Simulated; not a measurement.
# NdBi2O4Br, PBE: a self-consistent calculation at fixed positions

Program: an electronic-structure code (development build), plane waves with its own PAW datasets. The cell is strained, with displaced atoms. It was generated, and needn't be a real material.

## Input

Lengths are in Å, energies in eV and positions fractional. Keys for the starting density, mixing and convergence are left out.

```yaml
crystal:
  lattice:
    - [4.085499, 0.0561, -0.001082]
    - [0.0561, 3.915457, -0.067978]
    - [-0.002539, -0.159564, 9.158517]
  atoms:
    - { symbol: Nd, position: [0.01587, 0.005496, 0.989701] }
    - { symbol: Bi, position: [0.509231, 0.476564, 0.730683] }
    - { symbol: Bi, position: [0.515972, 0.572251, 0.290827] }
    - { symbol: O, position: [0.560011, 0.974309, 0.843108] }
    - { symbol: O, position: [0.02333, 0.543721, 0.872304] }
    - { symbol: O, position: [0.407185, 0.011663, 0.160224] }
    - { symbol: O, position: [0.046896, 0.494583, 0.159648] }
    - { symbol: Br, position: [0.955475, 0.051225, 0.48227] }
kpoints:
  mp_grid: { grid: [5, 5, 2], shift: [0.5, 0.5, 0.0] }
magnetization:
  spin_polarized: false
scf:
  occupations: { method: fermi_dirac }
  lower_state_search: "off"
hamiltonian:
  pseudopotentials: { kind: paw }
  xc: pbe
basis:
  ecutwfc: 420
```

## Result

- Free energy: -37178.7924 eV per cell, -4647.3490 eV per atom (its zero depends on the PAW datasets)
- Energy extrapolated to zero smearing: -37178.5010 eV per cell
- Valence electrons: 75
- k-points at the start of the run: 26
- Spin: not polarised

Electrons near each atom are the smooth valence density's integral over a sphere (radii in Å: Nd 1.40, Bi 1.40, O 0.95, Br 1.40). The spheres may overlap, only waves up to 11 Å⁻¹ are summed, and the values aren't ionic charges.

| Atom | Electrons |
|---|---|
| Nd 1 | 11.73 |
| Bi 2 | 12.67 |
| Bi 3 | 12.64 |
| O 4 | 5.69 |
| O 5 | 5.70 |
| O 6 | 5.63 |
| O 7 | 5.59 |
| Br 8 | 6.07 |

Long-wave Fourier components of the smooth valence density, as its integral over the cell times exp(-iG·r), in electrons:

| h k l | d, Å | Re | Im |
|---|---|---|---|
| 0 0 1 | 9.154 | 14.7 | -0.42 |
| 0 0 2 | 4.577 | -12.5 | 5.57 |
| 1 0 0 | 4.084 | -6.07 | -1.30 |
| 0 1 0 | 3.913 | -5.84 | 2.90 |
| 1 0 1 | 3.730 | 5.21 | -5.04 |
| 1 0 -1 | 3.730 | 13.3 | -2.99 |
| 0 1 -1 | 3.644 | 4.05 | 1.44 |
| 0 1 1 | 3.553 | 9.99 | 0.91 |
| 0 0 3 | 3.051 | -4.78 | 1.36 |
| 1 0 2 | 3.048 | 20.5 | -0.44 |
| 1 0 -2 | 3.047 | 30.0 | 0.37 |
| 0 1 -2 | 3.026 | 25.5 | -2.73 |
| 0 1 2 | 2.924 | 16.5 | -3.36 |
| 1 1 0 | 2.866 | 6.19 | -2.46 |

This state isn't known to be the ground state.
